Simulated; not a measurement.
# Li2Mn4O8, PBEsol: a self-consistent calculation at fixed positions

Program: an electronic-structure code (development build), plane waves with its own PAW datasets. The cell matches entry 1514029 of the Crystallography Open Database, at 0.985 times its volume per atom.

## Input

Lengths are in Å, energies in eV and positions fractional. Keys for the starting density, mixing and convergence are left out.

```yaml
crystal:
  lattice:
    - [0.0, 4.10220111, 4.10220111]
    - [4.10220111, 0.0, 4.10220111]
    - [4.10220111, 4.10220111, 0.0]
  atoms:
    - { symbol: Li, position: [0.125, 0.125, 0.125] }
    - { symbol: Li, position: [0.875, 0.875, 0.875] }
    - { symbol: Mn, position: [0.5, 0.5, 0.5] }
    - { symbol: Mn, position: [0.0, 0.5, 0.5] }
    - { symbol: Mn, position: [0.5, 0.5, 0.0] }
    - { symbol: Mn, position: [0.5, 0.0, 0.5] }
    - { symbol: O, position: [0.26122, 0.26122, 0.26122] }
    - { symbol: O, position: [0.28366, 0.73878, 0.73878] }
    - { symbol: O, position: [0.26122, 0.26122, 0.71634] }
    - { symbol: O, position: [0.73878, 0.28366, 0.73878] }
    - { symbol: O, position: [0.71634, 0.26122, 0.26122] }
    - { symbol: O, position: [0.73878, 0.73878, 0.73878] }
    - { symbol: O, position: [0.26122, 0.71634, 0.26122] }
    - { symbol: O, position: [0.73878, 0.73878, 0.28366] }
kpoints:
  mp_grid: { grid: [4, 4, 4], shift: [0.0, 0.0, 0.0] }
magnetization:
  spin_polarized: false
scf:
  occupations: { method: fermi_dirac, width: 0.0398 }
  lower_state_search: "off"
hamiltonian:
  pseudopotentials: { kind: paw }
  xc: pbesol
basis:
  ecutwfc: 420
```

## Result

- Free energy: -20369.3433 eV per cell, -1454.9531 eV per atom (its zero depends on the PAW datasets)
- Energy extrapolated to zero smearing: -20369.2456 eV per cell
- Valence electrons: 114
- k-points at the start of the run: 8
- Spin: not polarised

Electrons near each atom are the smooth valence density's integral over a sphere (radii in Å: Li 1.40, Mn 1.40, O 0.95). The spheres may overlap, only waves up to 11 Å⁻¹ are summed, and the values aren't ionic charges.

| Atom | Electrons |
|---|---|
| Li 1 | 3.72 |
| Li 2 | 3.72 |
| Mn 3 | 15.46 |
| Mn 4 | 15.46 |
| Mn 5 | 15.46 |
| Mn 6 | 15.46 |
| O 7 | 5.66 |
| O 8 | 5.66 |
| O 9 | 5.66 |
| O 10 | 5.66 |
| O 11 | 5.66 |
| O 12 | 5.66 |
| O 13 | 5.66 |
| O 14 | 5.66 |

Long-wave Fourier components of the smooth valence density, as its integral over the cell times exp(-iG·r), in electrons:

| h k l | d, Å | Re | Im |
|---|---|---|---|
| 0 0 1 | 4.737 | -26.3 | 0.00 |
| 0 1 0 | 4.737 | -26.3 | 0.00 |
| 1 0 0 | 4.737 | -26.3 | 0.00 |
| 1 1 1 | 4.737 | 26.3 | 0.00 |
| 0 1 -1 | 2.901 | 4.37 | 0.00 |
| 1 0 -1 | 2.901 | 4.37 | 0.00 |
| 1 1 2 | 2.901 | -4.37 | 0.00 |
| 1 2 1 | 2.901 | -4.37 | 0.00 |
| 1 -1 0 | 2.901 | 4.37 | 0.00 |
| 2 1 1 | 2.901 | -4.37 | 0.00 |
| 0 1 2 | 2.474 | -19.3 | 0.00 |
| 0 2 1 | 2.474 | -19.3 | 0.00 |
| 1 0 2 | 2.474 | -19.3 | 0.00 |
| 1 1 -1 | 2.474 | 19.3 | 0.00 |

This state isn't known to be the ground state.
